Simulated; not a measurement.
# Zr2I6, PBE: a self-consistent calculation at fixed positions

Program: an electronic-structure code (development build), plane waves with its own PAW datasets. The cell is strained, with displaced atoms. It was generated, and needn't be a real material.

## Input

Lengths are in Å, energies in eV and positions fractional. Keys for the starting density, mixing and convergence are left out.

```yaml
crystal:
  lattice:
    - [3.667347, 6.336041, -0.029616]
    - [-3.719684, 6.366258, 0.031921]
    - [-0.056359, 0.001219, 6.797857]
  atoms:
    - { symbol: Zr, position: [0.95176, 0.052826, 0.011967] }
    - { symbol: Zr, position: [0.983096, 0.006548, 0.442527] }
    - { symbol: I, position: [0.317821, 0.674278, 0.313013] }
    - { symbol: I, position: [0.31921, 0.043259, 0.692799] }
    - { symbol: I, position: [0.056018, 0.321412, 0.291054] }
    - { symbol: I, position: [0.671309, 0.340236, 0.717155] }
    - { symbol: I, position: [0.663151, 0.016941, 0.265302] }
    - { symbol: I, position: [0.960708, 0.695126, 0.74804] }
kpoints:
  mp_grid: { grid: [3, 3, 3], shift: [0.0, 0.5, 0.0] }
magnetization:
  spin_polarized: false
scf:
  occupations: { method: gaussian, width: 0.1147 }
  lower_state_search: "off"
hamiltonian:
  pseudopotentials: { kind: paw }
  xc: pbe
basis:
  ecutwfc: 420
```

## Result

- Free energy: -53450.6656 eV per cell, -6681.3332 eV per atom (its zero depends on the PAW datasets)
- Energy extrapolated to zero smearing: -53450.6655 eV per cell
- Valence electrons: 126
- k-points at the start of the run: 14
- Spin: not polarised

Electrons near each atom are the smooth valence density's integral over a sphere (radii in Å: Zr 1.40, I 1.40). The spheres may overlap, only waves up to 11 Å⁻¹ are summed, and the values aren't ionic charges.

| Atom | Electrons |
|---|---|
| Zr 1 | 9.83 |
| Zr 2 | 10.15 |
| I 3 | 15.15 |
| I 4 | 15.09 |
| I 5 | 15.11 |
| I 6 | 15.12 |
| I 7 | 15.20 |
| I 8 | 15.07 |

Long-wave Fourier components of the smooth valence density, as the integral over the cell of the density times exp(-iG·r), in electrons:

| h k l | d, Å | Re | Im |
|---|---|---|---|
| 0 0 1 | 6.797 | -19.1 | -3.67 |
| 0 1 0 | 6.408 | 22.1 | -7.89 |
| 1 0 0 | 6.362 | 20.5 | 1.19 |
| 1 1 0 | 6.351 | 14.4 | 4.10 |
| 0 1 1 | 4.697 | -1.15 | -5.55 |
| 1 0 -1 | 4.678 | 9.99 | 10.8 |
| 1 1 1 | 4.641 | 1.84 | 0.14 |
| 1 1 -1 | 4.640 | -4.51 | 7.64 |
| 0 1 -1 | 4.629 | 0.12 | 4.72 |
| 1 0 1 | 4.612 | -4.40 | 5.87 |
| 1 -1 0 | 3.693 | -11.4 | 2.15 |
| 1 2 0 | 3.686 | -23.3 | 4.61 |
| 2 1 0 | 3.660 | -26.0 | 7.06 |
| 0 0 2 | 3.399 | -47.1 | 6.90 |

This state isn't known to be the ground state.
